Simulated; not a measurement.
# O6SrBa2W, PBE: a self-consistent calculation at fixed positions

Program: an electronic-structure code (development build), plane waves with its own PAW datasets. The cell is a known structure type with other elements put in, at an estimated volume. It was generated, and needn't be a real material.

## Input

Lengths are in Å, energies in eV and positions fractional. Keys for the starting density, mixing and convergence are left out.

```yaml
crystal:
  lattice:
    - [0.0, 6.03724, 0.0]
    - [6.03724, 0.0, 0.0]
    - [3.01862, 3.01862, -4.274427]
  atoms:
    - { symbol: O, position: [0.275, 0.211, 0.0] }
    - { symbol: O, position: [0.211, 0.725, 0.0] }
    - { symbol: O, position: [0.725, 0.789, 0.0] }
    - { symbol: O, position: [0.789, 0.275, 0.0] }
    - { symbol: Sr, position: [0.5, 0.5, 0.0] }
    - { symbol: Ba, position: [0.75, 0.25, 0.5] }
    - { symbol: Ba, position: [0.25, 0.75, 0.5] }
    - { symbol: W, position: [0.0, 0.0, 0.0] }
    - { symbol: O, position: [0.223, 0.223, 0.554] }
    - { symbol: O, position: [0.777, 0.777, 0.446] }
kpoints:
  mp_grid: { grid: [4, 4, 4], shift: [0.0, 0.0, 0.0] }
magnetization:
  spin_polarized: false
scf:
  occupations: { method: fermi_dirac }
  lower_state_search: "off"
hamiltonian:
  pseudopotentials: { kind: paw }
  xc: pbe
basis:
  ecutwfc: 420
```

## Result

- Free energy: -29243.5940 eV per cell, -2924.3594 eV per atom (its zero depends on the PAW datasets)
- Energy extrapolated to zero smearing: -29243.5940 eV per cell
- Valence electrons: 80
- k-points at the start of the run: 14
- Spin: not polarised

Electrons near each atom are the smooth valence density's integral over a sphere (radii in Å: O 0.95, Sr 1.40, Ba 1.40, W 1.40). The spheres may overlap, only waves up to 11 Å⁻¹ are summed, and the values aren't ionic charges.

| Atom | Electrons |
|---|---|
| O 1 | 5.66 |
| O 2 | 5.66 |
| O 3 | 5.66 |
| O 4 | 5.66 |
| Sr 5 | 8.58 |
| Ba 6 | 7.35 |
| Ba 7 | 7.35 |
| W 8 | 12.78 |
| O 9 | 5.72 |
| O 10 | 5.72 |

Long-wave Fourier components of the smooth valence density, as the integral over the cell of the density times exp(-iG·r), in electrons:

| h k l | d, Å | Re | Im |
|---|---|---|---|
| 0 1 0 | 4.931 | 5.99 | 0.00 |
| 1 0 0 | 4.931 | 5.99 | 0.00 |
| 0 1 1 | 4.931 | 5.99 | 0.00 |
| 1 0 1 | 4.931 | 5.99 | 0.00 |
| 0 0 1 | 4.274 | 16.4 | 0.00 |
| 1 1 1 | 4.269 | 14.8 | 0.00 |
| 1 -1 0 | 4.269 | 14.8 | 0.00 |
| 1 1 0 | 3.021 | 9.58 | 0.00 |
| 1 1 2 | 3.021 | 9.58 | 0.00 |
| 1 -1 1 | 3.021 | 9.58 | 0.00 |
| 1 -1 -1 | 3.021 | 9.58 | 0.00 |
| 0 2 1 | 3.019 | 11.2 | 0.00 |
| 2 0 1 | 3.019 | 11.2 | 0.00 |
| 0 1 2 | 2.577 | -1.27 | 0.00 |

This state isn't known to be the ground state.
